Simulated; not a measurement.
# Zr2Tl2Rh2, RPBE with spin-orbit coupling: a self-consistent calculation at fixed positions

Program: an electronic-structure code (development build), plane waves with its own PAW datasets. The cell is a known structure type with other elements put in, at an estimated volume. It was generated, and needn't be a real material.

## Input

Lengths are in Å, energies in eV and positions fractional. Keys for the starting density, mixing and convergence are left out.

```yaml
crystal:
  lattice:
    - [3.638916, 0.0, 0.0]
    - [0.0, 3.638916, 0.0]
    - [0.0, 0.0, 8.170934]
  atoms:
    - { symbol: Zr, position: [0.0, 0.5, 0.244] }
    - { symbol: Zr, position: [0.5, 0.0, 0.756] }
    - { symbol: Tl, position: [0.0, 0.5, 0.623] }
    - { symbol: Tl, position: [0.5, 0.0, 0.377] }
    - { symbol: Rh, position: [0.0, 0.0, 0.0], spin: 1, spin_axis: [0.0, 0.0, 1.0] }
    - { symbol: Rh, position: [0.5, 0.5, 0.0], spin: 1, spin_axis: [0.0, 0.0, 1.0] }
kpoints:
  mp_grid: { grid: [5, 5, 3], shift: [0.5, 0.5, 0.0] }
magnetization:
  noncollinear: true
  spin_orbit: true
scf:
  occupations: { method: fermi_dirac }
hamiltonian:
  pseudopotentials: { kind: paw_fr }
  xc: rpbe
basis:
  ecutwfc: 420
```

## Result

- Free energy: -44195.6191 eV per cell, -7365.9365 eV per atom (its zero depends on the PAW datasets)
- Energy extrapolated to zero smearing: -44195.5497 eV per cell
- Valence electrons: 84
- k-points at the start of the run: 12
- Spin: spinor wavefunctions, with every site's spin moment under 0.01 μB

Electrons near each atom are the smooth valence density's integral over a sphere (radii in Å: Zr 1.40, Tl 1.40, Rh 1.40). The spheres may overlap, only waves up to 11 Å⁻¹ are summed, and the values aren't ionic charges.

| Atom | Electrons |
|---|---|
| Zr 1 | 10.36 |
| Zr 2 | 10.36 |
| Tl 3 | 11.65 |
| Tl 4 | 11.65 |
| Rh 5 | 16.58 |
| Rh 6 | 16.58 |

Long-wave Fourier components of the smooth valence density, as its integral over the cell times exp(-iG·r), in electrons:

| h k l | d, Å | Re | Im |
|---|---|---|---|
| 0 0 1 | 8.171 | 15.8 | 0.00 |
| 0 0 2 | 4.085 | 10.8 | 0.00 |
| 0 1 1 | 3.324 | 0.00 | 2.56 |
| 0 1 -1 | 3.324 | 0.00 | -2.56 |
| 1 0 1 | 3.324 | 0.00 | -2.56 |
| 1 0 -1 | 3.324 | 0.00 | 2.56 |
| 0 0 3 | 2.724 | 26.7 | 0.00 |
| 0 1 2 | 2.717 | 0.00 | 13.1 |
| 0 1 -2 | 2.717 | 0.00 | -13.1 |
| 1 0 2 | 2.717 | 0.00 | -13.1 |
| 1 0 -2 | 2.717 | 0.00 | 13.1 |
| 1 1 0 | 2.573 | -2.49 | 0.00 |
| 1 -1 0 | 2.573 | -2.49 | 0.00 |
| 1 1 1 | 2.454 | 24.7 | 0.00 |

This state isn't known to be the ground state.
